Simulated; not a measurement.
# K4Sb2, PBE: a self-consistent calculation at fixed positions

Program: an electronic-structure code (development build), plane waves with its own PAW datasets. The cell is a known structure type with other elements put in, then strained and with its atoms displaced. It was generated, and needn't be a real material.

## Input

Lengths are in Å, energies in eV and positions fractional. Keys for the starting density, mixing and convergence are left out.

```yaml
crystal:
  lattice:
    - [5.003179, 0.004944, 0.00026]
    - [-2.497308, 4.263009, -0.019359]
    - [0.000601, -0.051352, 11.491549]
  atoms:
    - { symbol: K, position: [0.996793, 0.024945, 0.020548] }
    - { symbol: K, position: [0.062599, 0.004454, 0.496361] }
    - { symbol: K, position: [0.306677, 0.707618, 0.760545] }
    - { symbol: K, position: [0.67811, 0.358305, 0.259062] }
    - { symbol: Sb, position: [0.314378, 0.67078, 0.236615] }
    - { symbol: Sb, position: [0.683077, 0.398701, 0.744793] }
kpoints:
  mp_grid: { grid: [4, 4, 2], shift: [0.5, 0.5, 0.0] }
magnetization:
  spin_polarized: false
scf:
  occupations: { method: fermi_dirac, width: 0.0123 }
  lower_state_search: "off"
hamiltonian:
  pseudopotentials: { kind: paw }
  xc: pbe
basis:
  ecutwfc: 420
```

## Result

- Free energy: -19118.6598 eV per cell, -3186.4433 eV per atom (its zero depends on the PAW datasets)
- Energy extrapolated to zero smearing: -19118.6543 eV per cell
- Valence electrons: 66
- k-points at the start of the run: 16
- Spin: not polarised

Electrons near each atom are the smooth valence density's integral over a sphere (radii in Å: K 1.40, Sb 1.40). The spheres may overlap, only waves up to 11 Å⁻¹ are summed, and the values aren't ionic charges.

| Atom | Electrons |
|---|---|
| K 1 | 7.81 |
| K 2 | 7.80 |
| K 3 | 8.03 |
| K 4 | 8.03 |
| Sb 5 | 13.17 |
| Sb 6 | 13.14 |

Long-wave Fourier components of the smooth valence density, as its integral over the cell times exp(-iG·r), in electrons:

| h k l | d, Å | Re | Im |
|---|---|---|---|
| 0 0 1 | 11.491 | 0.76 | -1.26 |
| 0 0 2 | 5.746 | -25.9 | -2.76 |
| 1 0 0 | 4.319 | -1.78 | -2.68 |
| 1 -1 0 | 4.312 | -5.07 | -5.43 |
| 0 1 0 | 4.265 | -7.49 | 3.27 |
| 1 0 -1 | 4.049 | 9.14 | 1.20 |
| 1 -1 1 | 4.043 | 9.87 | 6.09 |
| 1 0 1 | 4.037 | -8.67 | 0.08 |
| 1 -1 -1 | 4.031 | -10.7 | 3.81 |
| 0 1 -1 | 4.011 | -5.42 | 3.16 |
| 0 1 1 | 3.987 | 5.08 | -1.35 |
| 0 0 3 | 3.830 | -2.18 | -2.91 |
| 1 0 -2 | 3.460 | 23.6 | -1.04 |
| 1 -1 2 | 3.457 | 26.9 | 1.83 |

This state isn't known to be the ground state.
